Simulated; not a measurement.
# Ga2Tb, PBE0: a self-consistent calculation at fixed positions

Program: an electronic-structure code (development build), plane waves with its own PAW datasets. The cell matches entry 1523792 of the Crystallography Open Database, at 0.970 times its volume per atom.

## Input

Lengths are in Å, energies in eV and positions fractional. Keys for the starting density, mixing and convergence are left out.

```yaml
crystal:
  lattice:
    - [4.16637389, 0.0, 0.0]
    - [-2.08318694, 3.60818471, 0.0]
    - [0.0, 0.0, 4.05352841]
  atoms:
    - { symbol: Ga, position: [0.3333, 0.6667, 0.5], spin: 0.0 }
    - { symbol: Ga, position: [0.6666, 0.3333, 0.5], spin: 0.0 }
    - { symbol: Tb, position: [0.0, 0.0, 0.0], spin: 6.0 }
kpoints:
  mp_grid: { grid: [3, 3, 3], shift: [0, 0, 0] }
magnetization:
  spin_polarized: true
scf:
  occupations: { method: fermi_dirac, width: 0.0897 }
hamiltonian:
  pseudopotentials: { kind: paw }
  xc: pbe0
basis:
  ecutwfc: 420
```

## Result

The hybrid ran on the mesh above. Its free energy and density were then corrected to a 5×5×5 mesh, by adding the change that a PBE run showed between the two meshes.

- Free energy: -17512.8105 eV per cell, -5837.6035 eV per atom (its zero depends on the PAW datasets)
- Valence electrons: 45
- Spin: collinear
- Total spin moment of the cell: about 6.2 μB

Electrons near each atom are the smooth valence density's integral over a sphere (radii in Å: Ga 1.40, Tb 1.40). The spheres may overlap, only waves up to 11 Å⁻¹ are summed, and the values aren't ionic charges. The spin moments are the program's own, from other spheres that don't overlap.

| Atom | Electrons | Spin moment, μB |
|---|---|---|
| Ga 1 | 12.37 | 0.01 |
| Ga 2 | 12.37 | 0.01 |
| Tb 3 | 16.76 | 6.18 |

Long-wave Fourier components of the smooth valence density, as its integral over the cell times exp(-iG·r), in electrons:

| h k l | d, Å | Re | Im |
|---|---|---|---|
| 0 0 1 | 4.053 | -6.99 | 0.00 |
| 1 0 0 | 3.608 | 2.98 | 0.00 |
| 1 -1 0 | 3.608 | 2.97 | 0.00 |
| 0 1 0 | 3.608 | 2.98 | 0.00 |
| 1 0 1 | 2.695 | 19.0 | 0.00 |
| 1 0 -1 | 2.695 | 19.0 | 0.00 |
| 1 -1 1 | 2.695 | 19.0 | 0.00 |
| 1 -1 -1 | 2.695 | 19.0 | 0.00 |
| 0 1 1 | 2.695 | 19.0 | 0.00 |
| 0 1 -1 | 2.695 | 19.0 | 0.00 |
| 2 -1 0 | 2.083 | 22.2 | 0.01 |
| 1 1 0 | 2.083 | 22.2 | 0.00 |
| 1 -2 0 | 2.083 | 22.3 | 0.00 |
| 0 0 2 | 2.027 | 21.7 | 0.00 |

A later search on this cell and these settings reached a lower state, so the state above isn't the ground state. A hybrid can settle in a wrong state on a partly filled d or f shell, so these values are doubtful.
